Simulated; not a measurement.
# Cd2F2O2H2, PBE: a self-consistent calculation at fixed positions

Program: an electronic-structure code (development build), plane waves with its own PAW datasets. The cell is a known structure type with other elements put in, at an estimated volume. It was generated, and needn't be a real material.

## Input

Lengths are in Å, energies in eV and positions fractional. Keys for the starting density, mixing and convergence are left out.

```yaml
crystal:
  lattice:
    - [1.689637, 2.926535, 0.0]
    - [-1.689637, 2.926535, 0.0]
    - [0.0, 0.0, 9.482281]
  atoms:
    - { symbol: Cd, position: [0.3333, 0.3334, 0.0] }
    - { symbol: Cd, position: [0.6666, 0.6667, 0.5] }
    - { symbol: F, position: [0.3333, 0.3334, 0.337] }
    - { symbol: F, position: [0.6666, 0.6667, 0.837] }
    - { symbol: O, position: [0.0, 0.0, 0.1] }
    - { symbol: O, position: [0.0, 0.0, 0.6] }
    - { symbol: H, position: [0.0, 0.0, 0.0] }
    - { symbol: H, position: [0.0, 0.0, 0.5] }
kpoints:
  mp_grid: { grid: [6, 6, 2], shift: [0.0, 0.0, 0.0] }
magnetization:
  spin_polarized: false
scf:
  occupations: { method: fermi_dirac, width: 0.07 }
  lower_state_search: "off"
hamiltonian:
  pseudopotentials: { kind: paw }
  xc: pbe
basis:
  ecutwfc: 420
```

## Result

- Free energy: -19288.7686 eV per cell, -2411.0961 eV per atom (its zero depends on the PAW datasets)
- Energy extrapolated to zero smearing: -19288.7686 eV per cell
- Valence electrons: 68
- k-points at the start of the run: 26
- Spin: not polarised

Electrons near each atom are the smooth valence density's integral over a sphere (radii in Å: Cd 1.40, F 0.96, O 0.95, H 0.66). The spheres may overlap, only waves up to 11 Å⁻¹ are summed, and the values aren't ionic charges.

| Atom | Electrons |
|---|---|
| Cd 1 | 18.85 |
| Cd 2 | 18.85 |
| F 3 | 6.61 |
| F 4 | 6.61 |
| O 5 | 5.85 |
| O 6 | 5.85 |
| H 7 | 1.20 |
| H 8 | 1.20 |

Long-wave Fourier components of the smooth valence density, as its integral over the cell times exp(-iG·r), in electrons:

| h k l | d, Å | Re | Im |
|---|---|---|---|
| 0 0 2 | 4.741 | 32.0 | 1.09 |
| 0 1 0 | 2.926 | -8.78 | 0.01 |
| 1 0 0 | 2.926 | -8.78 | -0.01 |
| 1 1 0 | 2.926 | -8.78 | 0.00 |
| 0 1 1 | 2.796 | -7.80 | -17.4 |
| 0 1 -1 | 2.796 | 7.79 | -17.4 |
| 1 0 1 | 2.796 | -7.79 | -17.4 |
| 1 0 -1 | 2.796 | 7.80 | -17.4 |
| 1 1 1 | 2.796 | 7.80 | 17.4 |
| 1 1 -1 | 2.796 | -7.80 | 17.4 |
| 0 1 2 | 2.490 | -6.14 | -11.7 |
| 0 1 -2 | 2.490 | -6.14 | 11.7 |
| 1 0 2 | 2.490 | -6.14 | -11.7 |
| 1 0 -2 | 2.490 | -6.14 | 11.7 |

This state isn't known to be the ground state.
